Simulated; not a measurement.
# Si2Se2Zr2, r2SCAN: a self-consistent calculation at fixed positions

Program: an electronic-structure code (development build), plane waves with its own PAW datasets. The cell matches entry 9008350 of the Crystallography Open Database, at 0.981 times its volume per atom.

## Input

Lengths are in Å, energies in eV and positions fractional. Keys for the starting density, mixing and convergence are left out.

```yaml
crystal:
  lattice:
    - [3.600637, 0.0, 0.0]
    - [0.0, 3.600637, 0.0]
    - [0.0, 0.0, 8.306106]
  atoms:
    - { symbol: Si, position: [0.0, 0.0, 0.0] }
    - { symbol: Si, position: [0.5, 0.5, 0.0] }
    - { symbol: Se, position: [0.5, 0.0, 0.6219] }
    - { symbol: Se, position: [0.0, 0.5, 0.3781] }
    - { symbol: Zr, position: [0.5, 0.0, 0.2574] }
    - { symbol: Zr, position: [0.0, 0.5, 0.7426] }
kpoints:
  mp_grid: { grid: [5, 5, 2], shift: [0.0, 0.0, 0.0] }
magnetization:
  spin_polarized: false
scf:
  occupations: { method: fermi_dirac }
  lower_state_search: "off"
hamiltonian:
  pseudopotentials: { kind: paw }
  xc: r2scan
basis:
  ecutwfc: 500
```

## Result

- Free energy: -20631.5705 eV per cell, -3438.5951 eV per atom (its zero depends on the PAW datasets)
- Energy extrapolated to zero smearing: -20631.5393 eV per cell
- Valence electrons: 64
- k-points at the start of the run: 12
- Spin: not polarised

Electrons near each atom are the smooth valence density's integral over a sphere (radii in Å: Si 1.40, Se 1.40, Zr 1.40). The spheres may overlap, only waves up to 11 Å⁻¹ are summed, and the values aren't ionic charges.

| Atom | Electrons |
|---|---|
| Si 1 | 3.59 |
| Si 2 | 3.59 |
| Se 3 | 15.28 |
| Se 4 | 15.28 |
| Zr 5 | 10.09 |
| Zr 6 | 10.09 |

Long-wave Fourier components of the smooth valence density, as its integral over the cell times exp(-iG·r), in electrons:

| h k l | d, Å | Re | Im |
|---|---|---|---|
| 0 0 1 | 8.306 | -15.9 | 0.00 |
| 0 0 2 | 4.153 | -10.8 | 0.00 |
| 0 1 1 | 3.304 | 0.00 | 2.96 |
| 0 1 -1 | 3.304 | 0.00 | -2.96 |
| 1 0 1 | 3.304 | 0.00 | -2.96 |
| 1 0 -1 | 3.304 | 0.00 | 2.96 |
| 0 0 3 | 2.769 | 16.6 | 0.00 |
| 0 1 2 | 2.720 | 0.00 | -19.6 |
| 0 1 -2 | 2.720 | 0.00 | 19.6 |
| 1 0 2 | 2.720 | 0.00 | 19.6 |
| 1 0 -2 | 2.720 | 0.00 | -19.6 |
| 1 1 0 | 2.546 | -27.7 | 0.00 |
| 1 -1 0 | 2.546 | -27.7 | 0.00 |
| 1 1 1 | 2.434 | 14.8 | 0.00 |

This state isn't known to be the ground state.
